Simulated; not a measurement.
# Al3O4F3P, PBE: a self-consistent calculation at fixed positions

Program: an electronic-structure code (development build), plane waves with its own PAW datasets. The cell is a known structure type with other elements put in, then strained and with its atoms displaced. It was generated, and needn't be a real material.

## Input

Lengths are in Å, energies in eV and positions fractional. Keys for the starting density, mixing and convergence are left out.

```yaml
crystal:
  lattice:
    - [5.391353, 3.14826, 1.40225]
    - [-5.372943, 3.115971, 1.403134]
    - [-0.018759, -6.28908, 1.457139]
  atoms:
    - { symbol: Al, position: [0.652349, 0.631577, 0.276187] }
    - { symbol: Al, position: [0.282308, 0.623555, 0.625561] }
    - { symbol: Al, position: [0.625684, 0.278615, 0.61465] }
    - { symbol: O, position: [0.183591, 0.180121, 0.9841] }
    - { symbol: O, position: [0.982132, 0.196982, 0.193649] }
    - { symbol: O, position: [0.179477, 0.999752, 0.197934] }
    - { symbol: F, position: [0.368634, 0.492525, 0.820466] }
    - { symbol: F, position: [0.825288, 0.37292, 0.502548] }
    - { symbol: F, position: [0.503061, 0.858472, 0.377671] }
    - { symbol: O, position: [0.640903, 0.633604, 0.644594] }
    - { symbol: P, position: [0.997992, 0.010644, 0.003264] }
kpoints:
  mp_grid: { grid: [5, 5, 5], shift: [0.5, 0.0, 0.5] }
magnetization:
  spin_polarized: false
scf:
  occupations: { method: fermi_dirac, width: 0.0295 }
  lower_state_search: "off"
hamiltonian:
  pseudopotentials: { kind: paw }
  xc: pbe
basis:
  ecutwfc: 420
```

## Result

- Free energy: -7063.0852 eV per cell, -642.0987 eV per atom (its zero depends on the PAW datasets)
- Energy extrapolated to zero smearing: -7063.0802 eV per cell
- Valence electrons: 59
- k-points at the start of the run: 63
- Spin: not polarised

Electrons near each atom are the smooth valence density's integral over a sphere (radii in Å: Al 1.40, O 0.95, F 0.96, P 1.39). The spheres may overlap, only waves up to 11 Å⁻¹ are summed, and the values aren't ionic charges.

| Atom | Electrons |
|---|---|
| Al 1 | 1.85 |
| Al 2 | 2.58 |
| Al 3 | 2.86 |
| O 4 | 6.21 |
| O 5 | 6.18 |
| O 6 | 6.22 |
| F 7 | 6.75 |
| F 8 | 6.77 |
| F 9 | 6.71 |
| O 10 | 5.93 |
| P 11 | 13.26 |

Long-wave Fourier components of the smooth valence density, as its integral over the cell times exp(-iG·r), in electrons:

| h k l | d, Å | Re | Im |
|---|---|---|---|
| 1 0 -1 | 5.439 | 12.5 | -7.33 |
| 0 1 -1 | 5.411 | 12.8 | 9.85 |
| 1 -1 0 | 5.382 | 12.2 | 7.75 |
| 0 0 1 | 3.900 | -1.47 | -3.63 |
| 1 0 0 | 3.871 | -0.07 | -3.31 |
| 0 1 0 | 3.868 | 0.24 | -5.38 |
| 1 -1 -1 | 3.162 | 14.6 | -5.75 |
| 1 -1 1 | 3.154 | 14.3 | 6.92 |
| 1 1 -1 | 3.142 | 13.8 | 4.49 |
| 1 1 -2 | 3.140 | 3.12 | 0.65 |
| 2 -1 -1 | 3.123 | 1.84 | 1.29 |
| 1 -2 1 | 3.107 | 4.58 | -0.89 |
| 1 0 -2 | 2.749 | -1.29 | 14.0 |
| 0 1 -2 | 2.743 | 2.03 | -4.29 |

This state isn't known to be the ground state.
